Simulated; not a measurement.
# Nd2Zn2, PBE: a self-consistent calculation at fixed positions

Program: an electronic-structure code (development build), plane waves with its own PAW datasets. The cell is strained, with displaced atoms. It was generated, and needn't be a real material.

## Input

Lengths are in Å, energies in eV and positions fractional. Keys for the starting density, mixing and convergence are left out.

```yaml
crystal:
  lattice:
    - [3.658642, -0.066456, -3.72212]
    - [-0.000227, 3.621726, 0.066229]
    - [3.676345, 0.066002, 3.739822]
  atoms:
    - { symbol: Nd, position: [0.886471, 0.976167, 0.973337] }
    - { symbol: Nd, position: [0.51998, 0.061051, 0.462244] }
    - { symbol: Zn, position: [0.91156, 0.530679, 0.467829] }
    - { symbol: Zn, position: [0.475639, 0.480067, 0.010636] }
kpoints:
  mp_grid: { grid: [4, 5, 4], shift: [0.5, 0.0, 0.0] }
magnetization:
  spin_polarized: false
scf:
  occupations: { method: fermi_dirac }
  lower_state_search: "off"
hamiltonian:
  pseudopotentials: { kind: paw }
  xc: pbe
basis:
  ecutwfc: 420
```

## Result

- Free energy: -21296.9902 eV per cell, -5324.2475 eV per atom (its zero depends on the PAW datasets)
- Energy extrapolated to zero smearing: -21296.4270 eV per cell
- Valence electrons: 52
- k-points at the start of the run: 40
- Spin: not polarised

Electrons near each atom are the smooth valence density's integral over a sphere (radii in Å: Nd 1.40, Zn 1.40). The spheres may overlap, only waves up to 11 Å⁻¹ are summed, and the values aren't ionic charges.

| Atom | Electrons |
|---|---|
| Nd 1 | 11.61 |
| Nd 2 | 11.67 |
| Zn 3 | 11.33 |
| Zn 4 | 11.31 |

Long-wave Fourier components of the smooth valence density, as its integral over the cell times exp(-iG·r), in electrons:

| h k l | d, Å | Re | Im |
|---|---|---|---|
| 0 0 1 | 5.242 | 0.34 | -3.57 |
| 1 0 0 | 5.217 | -3.98 | 12.3 |
| 1 0 -1 | 3.729 | -3.30 | -4.00 |
| 1 0 1 | 3.667 | -2.90 | -0.07 |
| 0 1 0 | 3.620 | -2.96 | -1.21 |
| 0 1 1 | 3.014 | -0.25 | 2.61 |
| 1 -1 0 | 3.010 | 1.47 | -3.71 |
| 0 1 -1 | 2.944 | 0.72 | -1.19 |
| 1 1 0 | 2.939 | -1.17 | 7.24 |
| 1 -1 -1 | 2.646 | 24.9 | 7.00 |
| 0 0 2 | 2.621 | 24.7 | 6.25 |
| 2 0 0 | 2.609 | 16.7 | 13.2 |
| 1 -1 1 | 2.577 | 20.6 | 11.9 |
| 1 1 1 | 2.576 | 21.7 | 8.81 |

This state isn't known to be the ground state.
